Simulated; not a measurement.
# V2Cl4, LDA +U: a self-consistent calculation at fixed positions

Program: an electronic-structure code (development build), plane waves with its own PAW datasets. The cell is a known structure type with other elements put in, at an estimated volume. It was generated, and needn't be a real material.

## Input

Lengths are in Å, energies in eV and positions fractional. Keys for the starting density, mixing and convergence are left out.

```yaml
crystal:
  lattice:
    - [5.78934352, 0.0, 0.0]
    - [0.0, 5.78934352, 0.0]
    - [0.0, 0.0, 3.80563467]
  atoms:
    - { symbol: V, position: [0.0, 0.0, 0.0], spin: 3.0 }
    - { symbol: V, position: [0.5, 0.5, 0.5], spin: 3.0 }
    - { symbol: Cl, position: [0.304, 0.304, 0.0] }
    - { symbol: Cl, position: [0.696, 0.696, 0.0] }
    - { symbol: Cl, position: [0.804, 0.196, 0.5] }
    - { symbol: Cl, position: [0.196, 0.804, 0.5] }
kpoints:
  mp_grid: { grid: [3, 3, 5], shift: [0.0, 0.0, 0.0] }
magnetization:
  spin_polarized: true
scf:
  occupations: { method: gaussian, width: 0.0563 }
hamiltonian:
  pseudopotentials: { kind: paw }
  xc: lda
  hubbard:
    projectors: all-electron-ortho-atomic
    sites: [{ species: V, l: d, u_eff: 5.03 }]
basis:
  ecutwfc: 420
```

## Result

- Free energy: -9899.5129 eV per cell, -1649.9188 eV per atom (its zero depends on the PAW datasets)
- Energy extrapolated to zero smearing: -9899.5129 eV per cell
- Valence electrons: 54
- k-points at the start of the run: 9
- Spin: collinear
- Total spin moment of the cell: about 6.0 μB

Electrons near each atom are the smooth valence density's integral over a sphere (radii in Å: V 1.40, Cl 1.28). The spheres may overlap, only waves up to 11 Å⁻¹ are summed, and the values aren't ionic charges. The spin moments are the program's own, from other spheres that don't overlap.

| Atom | Electrons | Spin moment, μB |
|---|---|---|
| V 1 | 11.92 | 2.51 |
| V 2 | 11.92 | 2.51 |
| Cl 3 | 6.28 | -0.01 |
| Cl 4 | 6.28 | -0.01 |
| Cl 5 | 6.28 | -0.01 |
| Cl 6 | 6.28 | -0.01 |

Long-wave Fourier components of the smooth valence density, as the integral over the cell of the density times exp(-iG·r), in electrons:

| h k l | d, Å | Re | Im |
|---|---|---|---|
| 1 1 0 | 4.094 | 21.7 | 0.00 |
| 1 -1 0 | 4.094 | 21.7 | 0.00 |
| 0 1 1 | 3.180 | 12.2 | 0.00 |
| 0 1 -1 | 3.180 | 12.2 | 0.00 |
| 1 0 1 | 3.180 | 12.2 | 0.00 |
| 1 0 -1 | 3.180 | 12.2 | 0.00 |
| 0 2 0 | 2.895 | 5.99 | 0.00 |
| 2 0 0 | 2.895 | 5.99 | 0.00 |
| 1 1 1 | 2.787 | -11.1 | 0.00 |
| 1 1 -1 | 2.787 | -11.1 | 0.00 |
| 1 -1 1 | 2.787 | 11.1 | 0.00 |
| 1 -1 -1 | 2.787 | 11.1 | 0.00 |
| 1 2 0 | 2.589 | 6.53 | 0.00 |
| 1 -2 0 | 2.589 | -6.53 | 0.00 |

This state isn't known to be the ground state.
